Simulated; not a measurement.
# ErRh3B2IrNb, a composed functional: a self-consistent calculation at fixed positions

Program: an electronic-structure code (development build), plane waves with its own PAW datasets. The cell is a stack of two films. It was generated, and needn't be a real material.

## Input

Lengths are in Å, energies in eV and positions fractional. Keys for the starting density, mixing and convergence are left out.

```yaml
crystal:
  lattice:
    - [2.976287, -0.010405, 0.002793]
    - [-0.009561, 5.088557, 0.037798]
    - [0.007391, 0.058603, 7.859686]
  atoms:
    - { symbol: Er, position: [0.454824, 0.148814, 0.523967] }
    - { symbol: Rh, position: [0.962392, 0.892149, 0.230785] }
    - { symbol: Rh, position: [0.955397, 0.637255, 0.530082] }
    - { symbol: Rh, position: [0.946331, 0.383095, 0.20006] }
    - { symbol: B, position: [0.455475, 0.644719, 0.329694] }
    - { symbol: B, position: [0.466904, 0.149733, 0.110522] }
    - { symbol: Ir, position: [0.876514, 0.225015, 0.811977] }
    - { symbol: Nb, position: [0.428005, 0.728844, 0.820838] }
kpoints:
  mp_grid: { grid: [6, 4, 3], shift: [0.0, 0.5, 0.0] }
magnetization:
  spin_polarized: false
scf:
  occupations: { method: fermi_dirac, width: 0.029 }
  lower_state_search: standard
hamiltonian:
  pseudopotentials: { kind: paw }
  xc: { exchange: r2scan, correlation: pbesol }
basis:
  ecutwfc: 500
```

## Result

- Free energy: -48225.3557 eV per cell, -6028.1695 eV per atom (its zero depends on the PAW datasets)
- Energy extrapolated to zero smearing: -48225.3219 eV per cell
- Valence electrons: 109
- k-points at the start of the run: 36
- Spin: not polarised

Electrons near each atom are the smooth valence density's integral over a sphere (radii in Å: Er 1.40, Rh 1.40, B 1.15, Ir 1.40, Nb 1.40). The spheres may overlap, only waves up to 11 Å⁻¹ are summed, and the values aren't ionic charges.

| Atom | Electrons |
|---|---|
| Er 1 | 20.27 |
| Rh 2 | 16.79 |
| Rh 3 | 16.58 |
| Rh 4 | 16.77 |
| B 5 | 3.17 |
| B 6 | 2.98 |
| Ir 7 | 15.94 |
| Nb 8 | 11.10 |

Long-wave Fourier components of the smooth valence density, as its integral over the cell times exp(-iG·r), in electrons:

| h k l | d, Å | Re | Im |
|---|---|---|---|
| 0 0 1 | 7.859 | -17.2 | -3.72 |
| 0 1 0 | 5.088 | 3.04 | -8.59 |
| 0 1 1 | 4.300 | 2.25 | -0.72 |
| 0 1 -1 | 4.242 | -5.77 | -0.97 |
| 0 0 2 | 3.929 | -9.89 | -5.35 |
| 0 1 2 | 3.133 | -3.46 | -0.52 |
| 0 1 -2 | 3.088 | 3.43 | -3.92 |
| 1 0 0 | 2.976 | 15.4 | 8.43 |
| 1 0 1 | 2.785 | 9.03 | -12.2 |
| 1 0 -1 | 2.782 | 6.10 | 19.6 |
| 0 0 3 | 2.620 | -43.6 | 19.5 |
| 1 -1 0 | 2.575 | -15.1 | -8.94 |
| 1 1 0 | 2.563 | -6.92 | 2.72 |
| 0 2 0 | 2.544 | -16.1 | -9.08 |

This state isn't known to be the ground state.
